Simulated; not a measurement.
# Mg2In4S8, PBE: a self-consistent calculation at fixed positions

Program: an electronic-structure code (development build), plane waves with its own PAW datasets. The cell is disordered. It was generated, and needn't be a real material.

## Input

Lengths are in Å, energies in eV and positions fractional. Keys for the starting density, mixing and convergence are left out.

```yaml
crystal:
  lattice:
    - [7.541783, 0.712312, -1.222216]
    - [0.116989, 6.470271, 0.041143]
    - [-0.668611, 1.18674, 6.828057]
  atoms:
    - { symbol: Mg, position: [0.401404, 0.492651, 0.171603] }
    - { symbol: Mg, position: [0.620332, 0.268037, 0.614947] }
    - { symbol: In, position: [0.236386, 0.553838, 0.531866] }
    - { symbol: In, position: [0.95272, 0.400055, 0.126533] }
    - { symbol: In, position: [0.852133, 0.806887, 0.773895] }
    - { symbol: In, position: [0.246031, 0.962412, 0.18812] }
    - { symbol: S, position: [0.577871, 0.827192, 0.000248] }
    - { symbol: S, position: [0.233717, 0.818756, 0.820737] }
    - { symbol: S, position: [0.687572, 0.142859, 0.231963] }
    - { symbol: S, position: [0.386101, 0.214322, 0.886325] }
    - { symbol: S, position: [0.874663, 0.760781, 0.303797] }
    - { symbol: S, position: [0.006745, 0.195137, 0.804253] }
    - { symbol: S, position: [0.466316, 0.87773, 0.599657] }
    - { symbol: S, position: [0.15115, 0.13415, 0.509294] }
kpoints:
  mp_grid: { grid: [3, 3, 3], shift: [0.0, 0.0, 0.5] }
magnetization:
  spin_polarized: false
scf:
  occupations: { method: fermi_dirac }
  lower_state_search: "off"
hamiltonian:
  pseudopotentials: { kind: paw }
  xc: pbe
basis:
  ecutwfc: 420
```

## Result

- Free energy: -33452.8367 eV per cell, -2389.4883 eV per atom (its zero depends on the PAW datasets)
- Energy extrapolated to zero smearing: -33452.6879 eV per cell
- Valence electrons: 120
- k-points at the start of the run: 14
- Spin: not polarised

Electrons near each atom are the smooth valence density's integral over a sphere (radii in Å: Mg 1.40, In 1.40, S 1.32). The spheres may overlap, only waves up to 11 Å⁻¹ are summed, and the values aren't ionic charges.

| Atom | Electrons |
|---|---|
| Mg 1 | 8.72 |
| Mg 2 | 8.64 |
| In 3 | 11.32 |
| In 4 | 11.28 |
| In 5 | 11.28 |
| In 6 | 11.31 |
| S 7 | 5.07 |
| S 8 | 5.18 |
| S 9 | 5.04 |
| S 10 | 5.11 |
| S 11 | 5.05 |
| S 12 | 5.12 |
| S 13 | 5.15 |
| S 14 | 5.11 |

Long-wave Fourier components of the smooth valence density, as its integral over the cell times exp(-iG·r), in electrons:

| h k l | d, Å | Re | Im |
|---|---|---|---|
| 1 0 0 | 7.366 | 2.07 | -12.7 |
| 0 0 1 | 6.620 | 2.80 | -1.05 |
| 0 1 0 | 6.292 | 2.79 | 1.18 |
| 1 0 -1 | 5.716 | 11.0 | 5.28 |
| 1 1 0 | 5.206 | 0.42 | 4.80 |
| 0 1 1 | 5.123 | -1.34 | 8.60 |
| 1 -1 0 | 4.451 | -4.26 | 0.16 |
| 1 0 1 | 4.390 | -4.42 | 3.95 |
| 1 -1 -1 | 4.357 | 2.26 | -8.59 |
| 0 1 -1 | 4.151 | 7.52 | -6.34 |
| 1 1 -1 | 4.116 | 3.65 | -11.6 |
| 1 1 1 | 4.069 | -18.6 | -17.1 |
| 2 0 0 | 3.683 | -7.50 | 9.85 |
| 2 0 -1 | 3.645 | 5.63 | 13.4 |

This state isn't known to be the ground state.
